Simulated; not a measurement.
# La2Co2InC, HSE06: a self-consistent calculation at fixed positions

Program: an electronic-structure code (development build), plane waves with its own PAW datasets. The cell is a known structure type with other elements put in, at an estimated volume. It was generated, and needn't be a real material.

## Input

Lengths are in Å, energies in eV and positions fractional. Keys for the starting density, mixing and convergence are left out.

```yaml
crystal:
  lattice:
    - [-2.138978, 3.126647, 4.647462]
    - [4.277956, 0.0, 0.0]
    - [2.138978, 3.126647, -4.647462]
  atoms:
    - { symbol: La, position: [0.18923, 0.68923, 0.81077] }
    - { symbol: La, position: [0.81077, 0.31077, 0.18923] }
    - { symbol: Co, position: [0.29332, 0.0, 0.29332] }
    - { symbol: Co, position: [0.70668, 0.0, 0.70668] }
    - { symbol: In, position: [0.5, 0.5, 0.5] }
    - { symbol: C, position: [0.0, 0.0, 0.0] }
kpoints:
  mp_grid: { grid: [2, 3, 2], shift: [0, 0, 0] }
magnetization:
  spin_polarized: false
scf:
  occupations: { method: fermi_dirac }
hamiltonian:
  pseudopotentials: { kind: paw }
  xc: hse06
basis:
  ecutwfc: 420
```

## Result

The hybrid ran on the mesh above. Its free energy and density were then corrected to a 4×5×4 mesh, by adding the change that a PBE run showed between the two meshes.

- Free energy: -28609.9962 eV per cell, -4768.3327 eV per atom (its zero depends on the PAW datasets)
- Valence electrons: 73
- k-points at the start of the run: 6
- Spin: not polarised

Electrons near each atom are the smooth valence density's integral over a sphere (radii in Å: La 1.40, Co 1.39, In 1.40, C 1.06). The spheres may overlap, only waves up to 11 Å⁻¹ are summed, and the values aren't ionic charges.

| Atom | Electrons |
|---|---|
| La 1 | 8.13 |
| La 2 | 8.13 |
| Co 3 | 17.14 |
| Co 4 | 17.14 |
| In 5 | 11.79 |
| C 6 | 3.80 |

Long-wave Fourier components of the smooth valence density, as its integral over the cell times exp(-iG·r), in electrons:

| h k l | d, Å | Re | Im |
|---|---|---|---|
| 0 0 1 | 5.188 | -9.90 | 0.00 |
| 1 0 0 | 5.188 | -9.90 | 0.00 |
| 1 0 -1 | 4.647 | 33.5 | 0.00 |
| 0 1 0 | 3.886 | 17.9 | 0.00 |
| 1 -1 -1 | 3.886 | 17.9 | 0.00 |
| 0 1 1 | 3.531 | -6.11 | 0.00 |
| 1 -1 0 | 3.531 | -6.11 | 0.00 |
| 1 0 1 | 3.127 | -3.37 | 0.00 |
| 0 1 -1 | 2.812 | 7.86 | 0.00 |
| 1 1 0 | 2.812 | 7.86 | 0.00 |
| 1 -1 -2 | 2.812 | 7.85 | 0.00 |
| 2 -1 -1 | 2.812 | 7.85 | 0.00 |
| 1 0 -2 | 2.776 | -17.6 | 0.00 |
| 2 0 -1 | 2.776 | -17.6 | 0.00 |

This state isn't known to be the ground state.
